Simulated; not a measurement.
# ClCEu2, RPBE with spin-orbit coupling: a self-consistent calculation at fixed positions

Program: an electronic-structure code (development build), plane waves with its own PAW datasets. The cell is a known structure type with other elements put in, then strained and with its atoms displaced. It was generated, and needn't be a real material.

## Input

Lengths are in Å, energies in eV and positions fractional. Keys for the starting density, mixing and convergence are left out.

```yaml
crystal:
  lattice:
    - [1.919253, 3.327112, -0.000393]
    - [-1.923732, 3.329698, -0.001877]
    - [0.00426, -2.22138, 7.170966]
  atoms:
    - { symbol: Cl, position: [0.081309, 0.947078, 0.019156] }
    - { symbol: C, position: [0.5244, 0.469033, 0.537292] }
    - { symbol: Eu, position: [0.195185, 0.226388, 0.709257], spin: 7, spin_axis: [0.00057, -0.2959, 0.95522] }
    - { symbol: Eu, position: [0.73579, 0.838423, 0.299191], spin: 7, spin_axis: [0.00057, -0.2959, 0.95522] }
kpoints:
  mp_grid: { grid: [6, 6, 3], shift: [0.0, 0.5, 0.5] }
magnetization:
  noncollinear: true
  spin_orbit: true
scf:
  occupations: { method: cold, width: 0.0221 }
hamiltonian:
  pseudopotentials: { kind: paw_fr }
  xc: rpbe
basis:
  ecutwfc: 420
```

## Result

- Free energy: -18911.4676 eV per cell, -4727.8669 eV per atom (its zero depends on the PAW datasets)
- Energy extrapolated to zero smearing: -18911.4675 eV per cell
- Valence electrons: 45
- k-points at the start of the run: 108
- Spin: spinor wavefunctions
- Total spin moment of the cell: about (1.1, -9.7, 8.4) μB

Electrons near each atom are the smooth valence density's integral over a sphere (radii in Å: Cl 1.28, C 1.06, Eu 1.40). The spheres may overlap, only waves up to 11 Å⁻¹ are summed, and the values aren't ionic charges. The spin moments are the program's own, under a smooth weight round each atom that overlaps its neighbours', so an atom can show some of a neighbour's spin and they needn't add up to the total.

| Atom | Electrons | Spin moment (x, y, z), μB |
|---|---|---|
| Cl 1 | 6.30 | 0.00, 0.00, 0.00 |
| C 2 | 3.54 | -0.03, 0.24, -0.21 |
| Eu 3 | 14.86 | 0.90, -4.46, 4.08 |
| Eu 4 | 14.83 | 0.15, -4.82, 4.00 |

Long-wave Fourier components of the smooth valence density, as its integral over the cell times exp(-iG·r), in electrons:

| h k l | d, Å | Re | Im |
|---|---|---|---|
| 0 0 1 | 7.170 | -6.05 | 0.39 |
| 0 0 2 | 3.585 | -11.9 | -1.39 |
| 0 1 0 | 3.290 | 8.14 | -0.68 |
| 1 1 -1 | 3.290 | -2.77 | -1.20 |
| 1 0 0 | 3.287 | 3.33 | -0.90 |
| 0 1 -1 | 3.182 | -14.2 | 6.41 |
| 1 1 0 | 3.179 | -11.7 | -0.82 |
| 1 0 -1 | 3.178 | -13.4 | -6.13 |
| 1 1 -2 | 2.831 | 23.6 | 2.56 |
| 0 1 1 | 2.830 | 20.0 | -2.77 |
| 1 0 1 | 2.829 | 21.3 | 0.34 |
| 0 1 -2 | 2.635 | 4.33 | -0.24 |
| 1 1 1 | 2.632 | 12.6 | -0.60 |
| 1 0 -2 | 2.631 | 7.81 | 0.51 |

This state isn't known to be the ground state.
